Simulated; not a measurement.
# Cl10Li2Tm4, PBE: a self-consistent calculation at fixed positions

Program: an electronic-structure code (development build), plane waves with its own PAW datasets. The cell is strained, with displaced atoms. It was generated, and needn't be a real material.

## Input

Lengths are in Å, energies in eV and positions fractional. Keys for the starting density, mixing and convergence are left out.

```yaml
crystal:
  lattice:
    - [-0.058298, 6.350987, 0.101199]
    - [7.693112, -3.243981, -0.067464]
    - [0.707727, -0.116863, -7.059159]
  atoms:
    - { symbol: Cl, position: [0.252984, 0.413764, 0.703995] }
    - { symbol: Cl, position: [0.864964, 0.526684, 0.807828] }
    - { symbol: Cl, position: [0.702267, 0.566047, 0.333163] }
    - { symbol: Cl, position: [0.147151, 0.444297, 0.183353] }
    - { symbol: Cl, position: [0.54132, 0.830031, 0.950741] }
    - { symbol: Cl, position: [0.71512, 0.171048, 0.570364] }
    - { symbol: Cl, position: [0.474228, 0.178086, 0.060691] }
    - { symbol: Cl, position: [0.327047, 0.832738, 0.423263] }
    - { symbol: Cl, position: [0.044939, 0.995942, 0.76762] }
    - { symbol: Cl, position: [0.952159, 0.02224, 0.241971] }
    - { symbol: Li, position: [0.511121, 0.50137, 0.981685] }
    - { symbol: Li, position: [0.01403, 0.504924, 0.511821] }
    - { symbol: Tm, position: [0.699429, 0.793062, 0.572836] }
    - { symbol: Tm, position: [0.87172, 0.194568, 0.950909] }
    - { symbol: Tm, position: [0.336667, 0.228319, 0.440312] }
    - { symbol: Tm, position: [0.140401, 0.793696, 0.08595] }
kpoints:
  mp_grid: { grid: [3, 3, 3], shift: [0.5, 0.0, 0.0] }
magnetization:
  spin_polarized: false
scf:
  occupations: { method: fermi_dirac }
  lower_state_search: "off"
hamiltonian:
  pseudopotentials: { kind: paw }
  xc: pbe
basis:
  ecutwfc: 420
```

## Result

- Free energy: -62883.1452 eV per cell, -3930.1966 eV per atom (its zero depends on the PAW datasets)
- Energy extrapolated to zero smearing: -62882.4329 eV per cell
- Valence electrons: 168
- k-points at the start of the run: 14
- Spin: not polarised

Electrons near each atom are the smooth valence density's integral over a sphere (radii in Å: Cl 1.28, Li 1.40, Tm 1.40). The spheres may overlap, only waves up to 11 Å⁻¹ are summed, and the values aren't ionic charges.

| Atom | Electrons |
|---|---|
| Cl 1 | 6.30 |
| Cl 2 | 6.27 |
| Cl 3 | 6.28 |
| Cl 4 | 6.27 |
| Cl 5 | 6.28 |
| Cl 6 | 6.27 |
| Cl 7 | 6.29 |
| Cl 8 | 6.29 |
| Cl 9 | 6.32 |
| Cl 10 | 6.33 |
| Li 11 | 2.62 |
| Li 12 | 2.84 |
| Tm 13 | 20.91 |
| Tm 14 | 20.98 |
| Tm 15 | 20.87 |
| Tm 16 | 20.90 |

Long-wave Fourier components of the smooth valence density, as its integral over the cell times exp(-iG·r), in electrons:

| h k l | d, Å | Re | Im |
|---|---|---|---|
| 0 1 0 | 7.623 | 17.5 | -2.82 |
| 0 0 1 | 7.055 | 1.07 | -2.30 |
| 1 -1 0 | 5.891 | 10.4 | 3.46 |
| 1 0 0 | 5.830 | 11.3 | 1.53 |
| 0 1 1 | 5.462 | 6.63 | -1.52 |
| 0 1 -1 | 4.934 | 2.47 | -0.41 |
| 1 -1 -1 | 4.683 | -16.1 | 0.57 |
| 1 0 1 | 4.516 | 4.73 | -0.33 |
| 1 0 -1 | 4.472 | 56.0 | -3.00 |
| 1 -1 1 | 4.377 | -58.1 | 8.18 |
| 1 -2 0 | 3.996 | -5.48 | 5.81 |
| 1 1 0 | 3.939 | -2.68 | 4.47 |
| 0 2 0 | 3.812 | -45.2 | 3.60 |
| 1 -2 -1 | 3.636 | -56.5 | -4.52 |

This state isn't known to be the ground state.
